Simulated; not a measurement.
# O2SeNd2, r2SCAN +U: a self-consistent calculation at fixed positions

Program: an electronic-structure code (development build), plane waves with its own PAW datasets. The cell matches entry 2310833 of the Crystallography Open Database, at 0.995 times its volume per atom.

## Input

Lengths are in Å, energies in eV and positions fractional. Keys for the starting density, mixing and convergence are left out.

```yaml
crystal:
  lattice:
    - [3.9685142, 0.0, 0.0]
    - [-1.9842571, 3.43683313, 0.0]
    - [0.0, 0.0, 6.97360294]
  symmetry: { detect: false, time_reversal: true }
  atoms:
    - { symbol: O, position: [0.3333, 0.6667, 0.62] }
    - { symbol: O, position: [0.6667, 0.3333, 0.38] }
    - { symbol: Se, position: [0.0, 0.0, 0.0] }
    - { symbol: Nd, position: [0.3333, 0.6667, 0.29] }
    - { symbol: Nd, position: [0.6667, 0.3333, 0.71] }
kpoints:
  mp_grid: { grid: [5, 5, 3], shift: [0.0, 0.0, 0.0] }
magnetization:
  spin_polarized: false
scf:
  occupations: { method: gaussian, width: 0.0259 }
hamiltonian:
  pseudopotentials: { kind: paw }
  xc: r2scan
  hubbard:
    projectors: all-electron-ortho-atomic
    sites: [{ species: Nd, l: f, u_eff: 6.83 }]
basis:
  ecutwfc: 500
```

## Result

- Free energy: -21305.7935 eV per cell, -4261.1587 eV per atom (its zero depends on the PAW datasets)
- Energy extrapolated to zero smearing: -21305.7921 eV per cell
- Valence electrons: 56
- k-points at the start of the run: 38
- Spin: not polarised

Electrons near each atom are the smooth valence density's integral over a sphere (radii in Å: O 0.95, Se 1.40, Nd 1.40). The spheres may overlap, only waves up to 11 Å⁻¹ are summed, and the values aren't ionic charges.

| Atom | Electrons |
|---|---|
| O 1 | 5.74 |
| O 2 | 5.74 |
| Se 3 | 15.17 |
| Nd 4 | 11.51 |
| Nd 5 | 11.51 |

Eigenvalues of the Hubbard occupation matrices (for one spin):

- Nd 4 4f: 0.01 0.01 0.01 0.01 0.01 0.55 0.99
- Nd 5 4f: 0.01 0.01 0.01 0.01 0.01 0.55 0.99

Long-wave Fourier components of the smooth valence density, as its integral over the cell times exp(-iG·r), in electrons:

| h k l | d, Å | Re | Im |
|---|---|---|---|
| 0 0 1 | 6.974 | 0.65 | 0.00 |
| 0 0 2 | 3.487 | -0.85 | 0.00 |
| 1 0 0 | 3.437 | -0.69 | 0.00 |
| 1 -1 0 | 3.437 | -0.74 | 0.00 |
| 0 1 0 | 3.437 | -0.69 | 0.00 |
| 1 0 1 | 3.083 | 10.5 | 0.00 |
| 1 0 -1 | 3.083 | 22.0 | 0.00 |
| 1 -1 1 | 3.083 | 22.1 | 0.00 |
| 1 -1 -1 | 3.083 | 10.5 | 0.00 |
| 0 1 1 | 3.083 | 22.0 | 0.00 |
| 0 1 -1 | 3.083 | 10.5 | 0.00 |
| 1 0 2 | 2.448 | 10.6 | 0.00 |
| 1 0 -2 | 2.448 | 16.0 | 0.00 |
| 1 -1 2 | 2.448 | 16.0 | 0.00 |

This state isn't known to be the ground state.
